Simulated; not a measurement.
# Li2Tb2O4, a composed functional: a self-consistent calculation at fixed positions

Program: an electronic-structure code (development build), plane waves with its own PAW datasets. The cell is a known structure type with other elements put in, at an estimated volume. It was generated, and needn't be a real material.

## Input

Lengths are in Å, energies in eV and positions fractional. Keys for the starting density, mixing and convergence are left out.

```yaml
crystal:
  lattice:
    - [0.0, 4.48726141, 0.0]
    - [4.48726141, 0.0, 0.0]
    - [2.2436307, 2.2436307, -5.17760939]
  atoms:
    - { symbol: Li, position: [0.5, 0.5, 0.0] }
    - { symbol: Li, position: [0.25, 0.75, 0.5] }
    - { symbol: Tb, position: [0.0, 0.0, 0.0] }
    - { symbol: Tb, position: [0.75, 0.25, 0.5] }
    - { symbol: O, position: [0.2234, 0.2234, 0.5532] }
    - { symbol: O, position: [0.9734, 0.4734, 0.0532] }
    - { symbol: O, position: [0.5266, 0.0266, 0.9468] }
    - { symbol: O, position: [0.7766, 0.7766, 0.4468] }
kpoints:
  mp_grid: { grid: [5, 5, 4], shift: [0.5, 0.5, 0.0] }
magnetization:
  spin_polarized: false
scf:
  occupations: { method: fermi_dirac }
  lower_state_search: "off"
hamiltonian:
  pseudopotentials: { kind: paw }
  xc: { exchange: { pbe: 0.48, rpw86: 0.52 }, correlation: lyp }
basis:
  ecutwfc: 420
```

## Result

- Free energy: -22636.0339 eV per cell, -2829.5042 eV per atom (its zero depends on the PAW datasets)
- Energy extrapolated to zero smearing: -22635.6107 eV per cell
- Valence electrons: 68
- k-points at the start of the run: 33
- Spin: not polarised

Electrons near each atom are the smooth valence density's integral over a sphere (radii in Å: Li 1.40, Tb 1.40, O 0.95). The spheres may overlap, only waves up to 11 Å⁻¹ are summed, and the values aren't ionic charges.

| Atom | Electrons |
|---|---|
| Li 1 | 2.72 |
| Li 2 | 2.72 |
| Tb 3 | 17.06 |
| Tb 4 | 17.06 |
| O 5 | 5.69 |
| O 6 | 5.69 |
| O 7 | 5.69 |
| O 8 | 5.69 |

Long-wave Fourier components of the smooth valence density, as the integral over the cell of the density times exp(-iG·r), in electrons:

| h k l | d, Å | Re | Im |
|---|---|---|---|
| 0 1 1 | 4.117 | 13.7 | 13.7 |
| 1 0 1 | 4.117 | 13.7 | -13.7 |
| 0 1 0 | 4.117 | 13.7 | -13.7 |
| 1 0 0 | 4.117 | 13.7 | 13.7 |
| 0 1 2 | 2.736 | 4.89 | -4.89 |
| 1 0 2 | 2.736 | 4.89 | 4.89 |
| 0 1 -1 | 2.736 | 4.89 | 4.89 |
| 1 0 -1 | 2.736 | 4.89 | -4.89 |
| 1 1 0 | 2.705 | 8.84 | 0.00 |
| 1 1 2 | 2.705 | 8.84 | 0.00 |
| 1 -1 1 | 2.705 | 8.84 | 0.00 |
| 1 -1 -1 | 2.705 | 8.84 | 0.00 |
| 0 0 2 | 2.589 | 37.0 | 0.00 |
| 0 2 1 | 2.244 | 35.1 | 0.00 |

A later search on this cell and these settings reached a state 14 meV per atom lower, so the state above isn't the ground state. Spin polarisation was switched off, and a magnetic state may lie much lower.
